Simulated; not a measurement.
# Hg2P2O8Li2, a composed functional: a self-consistent calculation at fixed positions

Program: an electronic-structure code (development build), plane waves with its own PAW datasets. The cell is strained, with displaced atoms. It was generated, and needn't be a real material.

## Input

Lengths are in Å, energies in eV and positions fractional. Keys for the starting density, mixing and convergence are left out.

```yaml
crystal:
  lattice:
    - [4.462494, 0.020136, 0.021714]
    - [0.020136, 4.466113, -0.024489]
    - [0.03805, -0.042913, 7.802128]
  atoms:
    - { symbol: Hg, position: [0.481677, 0.008947, 0.155487] }
    - { symbol: Hg, position: [0.987711, 0.49657, 0.847834] }
    - { symbol: P, position: [0.993487, 0.508976, 0.251393] }
    - { symbol: P, position: [0.505848, 0.994635, 0.744011] }
    - { symbol: O, position: [0.183559, 0.321679, 0.152387] }
    - { symbol: O, position: [0.302401, 0.793246, 0.860029] }
    - { symbol: O, position: [0.789487, 0.674354, 0.127595] }
    - { symbol: O, position: [0.714361, 0.197606, 0.869516] }
    - { symbol: O, position: [0.198402, 0.700498, 0.365724] }
    - { symbol: O, position: [0.689503, 0.811262, 0.627489] }
    - { symbol: O, position: [0.783831, 0.292357, 0.364769] }
    - { symbol: O, position: [0.333806, 0.20906, 0.625311] }
    - { symbol: Li, position: [0.480837, 0.490974, 0.502746] }
    - { symbol: Li, position: [0.993616, 0.002882, 0.494188] }
kpoints:
  mp_grid: { grid: [4, 4, 3], shift: [0.5, 0.0, 0.0] }
magnetization:
  spin_polarized: false
scf:
  occupations: { method: fermi_dirac, width: 0.013 }
  lower_state_search: "off"
hamiltonian:
  pseudopotentials: { kind: paw }
  xc:
    exchange: { pbe: { weight: 1.0, kappa: 0.878, mu: 0.1393 } }
    correlation: lda
basis:
  ecutwfc: 420
```

## Result

- Free energy: -34027.0833 eV per cell, -2430.5059 eV per atom (its zero depends on the PAW datasets)
- Energy extrapolated to zero smearing: -34027.0833 eV per cell
- Valence electrons: 104
- k-points at the start of the run: 24
- Spin: not polarised

Electrons near each atom are the smooth valence density's integral over a sphere (radii in Å: Hg 1.40, P 1.39, O 0.95, Li 1.40). The spheres may overlap, only waves up to 11 Å⁻¹ are summed, and the values aren't ionic charges.

| Atom | Electrons |
|---|---|
| Hg 1 | 18.80 |
| Hg 2 | 19.08 |
| P 3 | 10.31 |
| P 4 | 9.64 |
| O 5 | 6.16 |
| O 6 | 5.94 |
| O 7 | 5.96 |
| O 8 | 5.97 |
| O 9 | 5.93 |
| O 10 | 6.02 |
| O 11 | 5.87 |
| O 12 | 5.94 |
| Li 13 | 4.34 |
| Li 14 | 3.82 |

Long-wave Fourier components of the smooth valence density, as its integral over the cell times exp(-iG·r), in electrons:

| h k l | d, Å | Re | Im |
|---|---|---|---|
| 0 0 1 | 7.801 | 14.4 | -0.91 |
| 0 1 0 | 4.466 | -1.34 | -1.46 |
| 1 0 0 | 4.462 | -1.22 | 0.41 |
| 0 0 2 | 3.901 | -15.6 | 0.23 |
| 0 1 -1 | 3.894 | -0.45 | 9.49 |
| 1 0 1 | 3.890 | -0.70 | 10.1 |
| 0 1 1 | 3.857 | -2.66 | -9.27 |
| 1 0 -1 | 3.857 | 4.57 | -8.70 |
| 1 1 0 | 3.171 | -28.2 | -0.81 |
| 1 -1 0 | 3.142 | -30.5 | -1.87 |
| 0 1 -2 | 2.954 | 0.60 | 22.6 |
| 1 0 2 | 2.951 | -1.87 | 25.9 |
| 1 1 -1 | 2.938 | -16.6 | -3.71 |
| 1 1 1 | 2.937 | -17.4 | -3.02 |

This state isn't known to be the ground state.
